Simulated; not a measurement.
# Fe2B2Tm, PBE: a self-consistent calculation at fixed positions

Program: an electronic-structure code (development build), plane waves with its own PAW datasets. The cell matches entry 1510692 of the Crystallography Open Database, at 1.005 times its volume per atom.

## Input

Lengths are in Å, energies in eV and positions fractional. Keys for the starting density, mixing and convergence are left out.

```yaml
crystal:
  lattice:
    - [0.0, 3.512516, 0.0]
    - [3.512516, 0.0, 0.0]
    - [1.756258, 1.756258, -4.678347]
  atoms:
    - { symbol: Fe, position: [0.75, 0.25, 0.5] }
    - { symbol: Fe, position: [0.25, 0.75, 0.5] }
    - { symbol: B, position: [0.375, 0.375, 0.25] }
    - { symbol: B, position: [0.625, 0.625, 0.75] }
    - { symbol: Tm, position: [0.0, 0.0, 0.0] }
kpoints:
  mp_grid: { grid: [6, 6, 4], shift: [0.5, 0.5, 0.0] }
magnetization:
  spin_polarized: false
scf:
  occupations: { method: fermi_dirac }
  lower_state_search: "off"
hamiltonian:
  pseudopotentials: { kind: paw }
  xc: pbe
basis:
  ecutwfc: 420
```

## Result

- Free energy: -22185.7056 eV per cell, -4437.1411 eV per atom (its zero depends on the PAW datasets)
- Energy extrapolated to zero smearing: -22185.4576 eV per cell
- Valence electrons: 61
- k-points at the start of the run: 45
- Spin: not polarised

Electrons near each atom are the smooth valence density's integral over a sphere (radii in Å: Fe 1.40, B 1.15, Tm 1.40). The spheres may overlap, only waves up to 11 Å⁻¹ are summed, and the values aren't ionic charges.

| Atom | Electrons |
|---|---|
| Fe 1 | 16.36 |
| Fe 2 | 16.36 |
| B 3 | 2.93 |
| B 4 | 2.93 |
| Tm 5 | 21.05 |

Long-wave Fourier components of the smooth valence density, as its integral over the cell times exp(-iG·r), in electrons:

| h k l | d, Å | Re | Im |
|---|---|---|---|
| 0 0 1 | 4.678 | -8.41 | 0.00 |
| 0 1 0 | 3.288 | 14.3 | 0.00 |
| 0 1 1 | 3.288 | 14.3 | 0.00 |
| 1 0 0 | 3.288 | 14.3 | 0.00 |
| 1 0 1 | 3.288 | 14.3 | 0.00 |
| 1 1 1 | 2.484 | -4.37 | 0.00 |
| 1 -1 0 | 2.484 | -4.37 | 0.00 |
| 0 0 2 | 2.339 | 30.7 | 0.00 |
| 0 1 2 | 2.332 | 14.4 | 0.00 |
| 0 1 -1 | 2.332 | 14.4 | 0.00 |
| 1 0 2 | 2.332 | 14.4 | 0.00 |
| 1 0 -1 | 2.332 | 14.4 | 0.00 |
| 1 1 0 | 2.194 | 30.8 | 0.00 |
| 1 1 2 | 2.194 | 30.8 | 0.00 |

This state isn't known to be the ground state.
